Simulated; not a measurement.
# In2Bi2, a composed functional: a self-consistent calculation at fixed positions

Program: an electronic-structure code (development build), plane waves with its own PAW datasets. The cell is strained, with displaced atoms. It was generated, and needn't be a real material.

## Input

Lengths are in Å, energies in eV and positions fractional. Keys for the starting density, mixing and convergence are left out.

```yaml
crystal:
  lattice:
    - [4.961476, 0.005867, 0.061633]
    - [0.005867, 4.964136, -0.037589]
    - [0.060151, -0.036685, 4.814356]
  atoms:
    - { symbol: In, position: [0.980123, 0.028246, 0.974049] }
    - { symbol: In, position: [0.484207, 0.537664, 0.0419] }
    - { symbol: Bi, position: [0.026785, 0.454639, 0.400597] }
    - { symbol: Bi, position: [0.426615, 0.012476, 0.61986] }
kpoints:
  mp_grid: { grid: [4, 4, 4], shift: [0.5, 0.0, 0.5] }
magnetization:
  spin_polarized: false
scf:
  occupations: { method: fermi_dirac, width: 0.0295 }
  lower_state_search: "off"
hamiltonian:
  pseudopotentials: { kind: paw }
  xc: { exchange: r2scan, correlation: pbe }
basis:
  ecutwfc: 500
```

## Result

- Free energy: -36040.7609 eV per cell, -9010.1902 eV per atom (its zero depends on the PAW datasets)
- Energy extrapolated to zero smearing: -36040.7592 eV per cell
- Valence electrons: 56
- k-points at the start of the run: 32
- Spin: not polarised

Electrons near each atom are the smooth valence density's integral over a sphere (radii in Å: In 1.40, Bi 1.40). The spheres may overlap, only waves up to 11 Å⁻¹ are summed, and the values aren't ionic charges.

| Atom | Electrons |
|---|---|
| In 1 | 11.41 |
| In 2 | 11.36 |
| Bi 3 | 12.87 |
| Bi 4 | 12.87 |

Long-wave Fourier components of the smooth valence density, as its integral over the cell times exp(-iG·r), in electrons:

| h k l | d, Å | Re | Im |
|---|---|---|---|
| 0 1 0 | 4.964 | 0.55 | -3.55 |
| 1 0 0 | 4.960 | 1.00 | -6.77 |
| 0 0 1 | 4.813 | 2.38 | 0.13 |
| 1 1 0 | 3.513 | -0.73 | -6.14 |
| 1 -1 0 | 3.504 | 0.02 | 4.65 |
| 1 0 1 | 3.498 | 0.32 | -2.92 |
| 0 1 -1 | 3.482 | 1.02 | -11.8 |
| 0 1 1 | 3.429 | 0.47 | 17.6 |
| 1 0 -1 | 3.412 | -2.63 | 11.5 |
| 1 -1 1 | 2.872 | 28.6 | 3.47 |
| 1 1 1 | 2.847 | 26.2 | 0.32 |
| 1 1 -1 | 2.828 | 23.6 | 2.45 |
| 1 -1 -1 | 2.795 | 18.2 | 5.55 |
| 0 2 0 | 2.482 | 22.9 | -2.68 |

This state isn't known to be the ground state.
